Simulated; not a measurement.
# PtGeCe, PBE +U with spin-orbit coupling: a self-consistent calculation at fixed positions

Program: an electronic-structure code (development build), plane waves with its own PAW datasets. The cell is a known structure type with other elements put in, then strained and with its atoms displaced. It was generated, and needn't be a real material.

## Input

Lengths are in Å, energies in eV and positions fractional. Keys for the starting density, mixing and convergence are left out.

```yaml
crystal:
  lattice:
    - [-0.035538, 3.233006, 3.236365]
    - [3.183506, -0.114727, 3.315553]
    - [3.127875, 3.256564, -0.059096]
  atoms:
    - { symbol: Pt, position: [0.436359, 0.557856, 0.497731] }
    - { symbol: Ge, position: [0.002635, 0.998405, 0.066675] }
    - { symbol: Ce, position: [0.210791, 0.29624, 0.263824], spin: 1, spin_axis: [0.69265, 0.72115, -0.01309] }
kpoints:
  mp_grid: { grid: [5, 5, 5], shift: [0.5, 0.0, 0.0] }
magnetization:
  noncollinear: true
  spin_orbit: true
scf:
  occupations: { method: gaussian, width: 0.0135 }
hamiltonian:
  pseudopotentials: { kind: paw_fr }
  xc: pbe
  hubbard:
    sites: [{ species: Ce, l: f, u_eff: 3.5 }]
    projectors: all-electron-ortho-atomic
basis:
  ecutwfc: 420
```

## Result

- Free energy: -23433.4425 eV per cell, -7811.1475 eV per atom (its zero depends on the PAW datasets)
- Energy extrapolated to zero smearing: -23433.4424 eV per cell
- Valence electrons: 44
- k-points at the start of the run: 125
- Spin: spinor wavefunctions
- Total spin moment of the cell: about (0.0, 0.8, 0.0) μB

Electrons near each atom are the smooth valence density's integral over a sphere (radii in Å: Pt 1.40, Ge 1.40, Ce 1.40). The spheres may overlap, only waves up to 11 Å⁻¹ are summed, and the values aren't ionic charges. The spin moments are the program's own, under a smooth weight round each atom that overlaps its neighbours', so an atom can show some of a neighbour's spin and they needn't add up to the total.

| Atom | Electrons | Spin moment (x, y, z), μB |
|---|---|---|
| Pt 1 | 17.03 | 0.00, 0.01, 0.00 |
| Ge 2 | 12.94 | 0.00, 0.04, 0.00 |
| Ce 3 | 9.68 | 0.01, 0.65, 0.02 |

Eigenvalues of the Hubbard occupation matrices (spin and orbital together):

- Ce 3 4f: 0.01 0.01 0.01 0.01 0.01 0.01 0.01 0.01 0.02 0.02 0.02 0.02 0.02 0.90

Long-wave Fourier components of the smooth valence density, as its integral over the cell times exp(-iG·r), in electrons:

| h k l | d, Å | Re | Im |
|---|---|---|---|
| 0 1 0 | 3.857 | -3.22 | -1.42 |
| 0 0 1 | 3.769 | -3.62 | -10.9 |
| 1 0 0 | 3.738 | 0.43 | -11.3 |
| 1 1 1 | 3.683 | -2.22 | 0.97 |
| 1 1 0 | 3.303 | 16.6 | 0.60 |
| 1 0 1 | 3.299 | 14.7 | -0.40 |
| 0 1 1 | 3.172 | 15.2 | -6.00 |
| 0 1 -1 | 2.385 | 18.1 | -0.20 |
| 1 -1 0 | 2.319 | 16.2 | 6.70 |
| 1 2 1 | 2.294 | 17.2 | -6.70 |
| 2 1 1 | 2.287 | 16.8 | 0.28 |
| 1 0 -1 | 2.282 | 17.1 | 6.95 |
| 1 1 2 | 2.255 | 15.4 | -5.98 |
| 1 -1 1 | 2.022 | 2.70 | -9.11 |

This state isn't known to be the ground state. An open f shell has many self-consistent states, and a run often ends in a higher one.
